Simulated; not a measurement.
# As6Cd8, PBE: a self-consistent calculation at fixed positions

Program: an electronic-structure code (development build), plane waves with its own PAW datasets. The cell is a known structure type with other elements put in, then strained and with its atoms displaced. It was generated, and needn't be a real material.

## Input

Lengths are in Å, energies in eV and positions fractional. Keys for the starting density, mixing and convergence are left out.

```yaml
crystal:
  lattice:
    - [-0.000279, 3.86547, 0.00058]
    - [7.832266, -1.933299, 0.001228]
    - [1.921412, -0.00169, -10.335383]
  atoms:
    - { symbol: As, position: [0.035858, 0.104546, 0.722345] }
    - { symbol: As, position: [0.950401, 0.864212, 0.298781] }
    - { symbol: Cd, position: [0.154167, 0.976402, 0.000564] }
    - { symbol: As, position: [0.722465, 0.58472, 0.648348] }
    - { symbol: As, position: [0.193685, 0.350341, 0.316538] }
    - { symbol: Cd, position: [0.148847, 0.984291, 0.542436] }
    - { symbol: Cd, position: [0.415418, 0.846489, 0.715876] }
    - { symbol: Cd, position: [0.487893, 0.094289, 0.238018] }
    - { symbol: Cd, position: [0.206345, 0.46205, 0.837131] }
    - { symbol: Cd, position: [0.651405, 0.488621, 0.19395] }
    - { symbol: As, position: [0.356709, 0.741291, 0.961792] }
    - { symbol: As, position: [0.568251, 0.296335, 0.015657] }
    - { symbol: Cd, position: [0.708621, 0.353426, 0.562237] }
    - { symbol: Cd, position: [0.342098, 0.714372, 0.451578] }
kpoints:
  mp_grid: { grid: [5, 3, 2], shift: [0.5, 0.5, 0.5] }
magnetization:
  spin_polarized: false
scf:
  occupations: { method: fermi_dirac }
  lower_state_search: "off"
hamiltonian:
  pseudopotentials: { kind: paw }
  xc: pbe
basis:
  ecutwfc: 420
```

## Result

- Free energy: -95165.2133 eV per cell, -6797.5152 eV per atom (its zero depends on the PAW datasets)
- Energy extrapolated to zero smearing: -95165.0982 eV per cell
- Valence electrons: 250
- k-points at the start of the run: 15
- Spin: not polarised

Electrons near each atom are the smooth valence density's integral over a sphere (radii in Å: As 1.40, Cd 1.40). The spheres may overlap, only waves up to 11 Å⁻¹ are summed, and the values aren't ionic charges.

| Atom | Electrons |
|---|---|
| As 1 | 14.07 |
| As 2 | 14.14 |
| Cd 3 | 18.83 |
| As 4 | 14.34 |
| As 5 | 14.29 |
| Cd 6 | 19.04 |
| Cd 7 | 19.01 |
| Cd 8 | 18.88 |
| Cd 9 | 18.73 |
| Cd 10 | 19.03 |
| As 11 | 14.09 |
| As 12 | 14.02 |
| Cd 13 | 18.89 |
| Cd 14 | 18.81 |

Long-wave Fourier components of the smooth valence density, as its integral over the cell times exp(-iG·r), in electrons:

| h k l | d, Å | Re | Im |
|---|---|---|---|
| 0 0 1 | 10.336 | -14.3 | 5.41 |
| 0 1 0 | 7.700 | 6.09 | 5.47 |
| 0 1 1 | 6.798 | -15.0 | -11.4 |
| 0 1 -1 | 5.697 | 12.7 | -8.97 |
| 0 0 2 | 5.168 | -6.34 | -13.0 |
| 0 1 2 | 4.707 | -7.15 | 4.40 |
| 0 1 -2 | 3.969 | 18.3 | 16.6 |
| 0 2 0 | 3.850 | 23.5 | 31.5 |
| 0 2 1 | 3.845 | 8.80 | 2.84 |
| 1 -1 0 | 3.749 | -0.10 | -32.7 |
| 1 0 0 | 3.749 | -21.1 | -36.8 |
| 1 -1 -1 | 3.576 | 27.2 | 7.87 |
| 1 0 1 | 3.575 | 3.10 | 1.23 |
| 1 0 -1 | 3.476 | -23.7 | -22.3 |

This state isn't known to be the ground state.
